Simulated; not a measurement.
# Ta2O5, PBE: a self-consistent calculation at fixed positions

Program: an electronic-structure code (development build), plane waves with its own PAW datasets. The cell is strained, with displaced atoms. It was generated, and needn't be a real material.

## Input

Lengths are in Å, energies in eV and positions fractional. Keys for the starting density, mixing and convergence are left out.

```yaml
crystal:
  lattice:
    - [2.58983219, 2.31727606, 0.00510522]
    - [2.59314476, -2.3209595, -0.00208287]
    - [1.81023045, -0.00979464, -5.39717688]
  atoms:
    - { symbol: Ta, position: [0.18831995, 0.2424801, 0.73724495] }
    - { symbol: Ta, position: [0.77513413, 0.78874967, 0.2727995] }
    - { symbol: O, position: [0.33859654, 0.99903932, 0.05789131] }
    - { symbol: O, position: [0.99256863, 0.61081621, 0.92071039] }
    - { symbol: O, position: [0.73213376, 0.41397376, 0.69051057] }
    - { symbol: O, position: [0.58565845, 0.25050931, 0.31164914] }
    - { symbol: O, position: [0.19986285, 0.77680183, 0.52806161] }
kpoints:
  mp_grid: { grid: [5, 5, 4], shift: [0.0, 0.5, 0.0] }
magnetization:
  spin_polarized: false
scf:
  occupations: { method: cold, width: 0.1144 }
  lower_state_search: "off"
hamiltonian:
  pseudopotentials: { kind: paw }
  xc: pbe
basis:
  ecutwfc: 420
```

## Result

- Free energy: -22701.1826 eV per cell, -3243.0261 eV per atom (its zero depends on the PAW datasets)
- Energy extrapolated to zero smearing: -22701.1826 eV per cell
- Valence electrons: 56
- k-points at the start of the run: 51
- Spin: not polarised

Electrons near each atom are the smooth valence density's integral over a sphere (radii in Å: Ta 1.40, O 0.95). The spheres may overlap, only waves up to 11 Å⁻¹ are summed, and the values aren't ionic charges.

| Atom | Electrons |
|---|---|
| Ta 1 | 12.91 |
| Ta 2 | 12.03 |
| O 3 | 5.82 |
| O 4 | 5.90 |
| O 5 | 6.09 |
| O 6 | 6.02 |
| O 7 | 5.90 |

Long-wave Fourier components of the smooth valence density, as its integral over the cell times exp(-iG·r), in electrons:

| h k l | d, Å | Re | Im |
|---|---|---|---|
| 0 0 1 | 5.398 | -1.66 | 1.79 |
| 0 1 0 | 3.374 | -0.16 | 0.34 |
| 1 0 0 | 3.373 | 2.95 | -0.81 |
| 0 1 1 | 3.195 | 10.7 | -7.95 |
| 1 0 1 | 3.186 | 11.9 | 5.87 |
| 0 0 2 | 2.699 | -7.77 | 0.05 |
| 1 0 -1 | 2.618 | -6.39 | -9.00 |
| 0 1 -1 | 2.614 | -5.54 | 7.59 |
| 1 1 1 | 2.565 | -1.45 | -1.63 |
| 1 1 0 | 2.458 | -5.97 | -0.34 |
| 0 1 2 | 2.378 | 1.26 | 6.74 |
| 1 0 2 | 2.371 | -2.63 | -8.04 |
| 1 -1 0 | 2.319 | -2.48 | -11.9 |
| 1 1 2 | 2.197 | -3.26 | -3.49 |

This state isn't known to be the ground state.
